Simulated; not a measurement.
# YbSbF6Ba2, PBE +U: a self-consistent calculation at fixed positions

Program: an electronic-structure code (development build), plane waves with its own PAW datasets. The cell is a known structure type with other elements put in, at an estimated volume. It was generated, and needn't be a real material.

## Input

Lengths are in Å, energies in eV and positions fractional. Keys for the starting density, mixing and convergence are left out.

```yaml
crystal:
  lattice:
    - [0.0, 4.260387, 4.260387]
    - [4.260387, 0.0, 4.260387]
    - [4.260387, 4.260387, 0.0]
  atoms:
    - { symbol: Yb, position: [0.5, 0.5, 0.5] }
    - { symbol: Sb, position: [0.0, 0.0, 0.0] }
    - { symbol: F, position: [0.765, 0.235, 0.235] }
    - { symbol: F, position: [0.235, 0.765, 0.235] }
    - { symbol: F, position: [0.235, 0.765, 0.765] }
    - { symbol: F, position: [0.765, 0.235, 0.765] }
    - { symbol: F, position: [0.235, 0.235, 0.765] }
    - { symbol: F, position: [0.765, 0.765, 0.235] }
    - { symbol: Ba, position: [0.25, 0.25, 0.25] }
    - { symbol: Ba, position: [0.75, 0.75, 0.75] }
kpoints:
  mp_grid: { grid: [4, 4, 4], shift: [0.0, 0.0, 0.0] }
magnetization:
  spin_polarized: true
scf:
  occupations: { method: fermi_dirac }
hamiltonian:
  pseudopotentials: { kind: paw }
  xc: pbe
  hubbard:
    projectors: all-electron-ortho-atomic
    sites: [{ species: Yb, l: f, u_eff: 3.78 }]
    double_counting: amf
basis:
  ecutwfc: 420
```

## Result

- Free energy: -37030.1208 eV per cell, -3703.0121 eV per atom (its zero depends on the PAW datasets)
- Energy extrapolated to zero smearing: -37030.0160 eV per cell
- Valence electrons: 101
- k-points at the start of the run: 8
- Spin: collinear, with every site's spin moment under 0.01 μB

Electrons near each atom are the smooth valence density's integral over a sphere (radii in Å: Yb 1.40, Sb 1.40, F 0.96, Ba 1.40). The spheres may overlap, only waves up to 11 Å⁻¹ are summed, and the values aren't ionic charges.

| Atom | Electrons |
|---|---|
| Yb 1 | 22.38 |
| Sb 2 | 13.91 |
| F 3 | 6.78 |
| F 4 | 6.78 |
| F 5 | 6.78 |
| F 6 | 6.78 |
| F 7 | 6.78 |
| F 8 | 6.78 |
| Ba 9 | 7.50 |
| Ba 10 | 7.50 |

Eigenvalues of the Hubbard occupation matrices (spin up; spin down):

- Yb 1 4f: 0.99 0.99 0.99 0.99 1.00 1.00 1.00; 0.99 0.99 0.99 0.99 1.00 1.00 1.00

Long-wave Fourier components of the smooth valence density, as its integral over the cell times exp(-iG·r), in electrons:

| h k l | d, Å | Re | Im |
|---|---|---|---|
| 0 0 1 | 4.920 | -4.94 | 0.00 |
| 0 1 0 | 4.920 | -4.94 | 0.00 |
| 1 0 0 | 4.920 | -4.94 | 0.00 |
| 1 1 1 | 4.920 | -4.94 | 0.00 |
| 0 1 1 | 4.260 | 31.9 | 0.00 |
| 1 0 1 | 4.260 | 31.9 | 0.00 |
| 1 1 0 | 4.260 | 31.9 | 0.00 |
| 0 1 -1 | 3.013 | 21.8 | 0.00 |
| 1 0 -1 | 3.013 | 21.8 | 0.00 |
| 1 1 2 | 3.013 | 21.8 | 0.00 |
| 1 2 1 | 3.013 | 21.8 | 0.00 |
| 1 -1 0 | 3.013 | 21.8 | 0.00 |
| 2 1 1 | 3.013 | 21.8 | 0.00 |
| 0 1 2 | 2.569 | -8.15 | 0.00 |

This state isn't known to be the ground state.
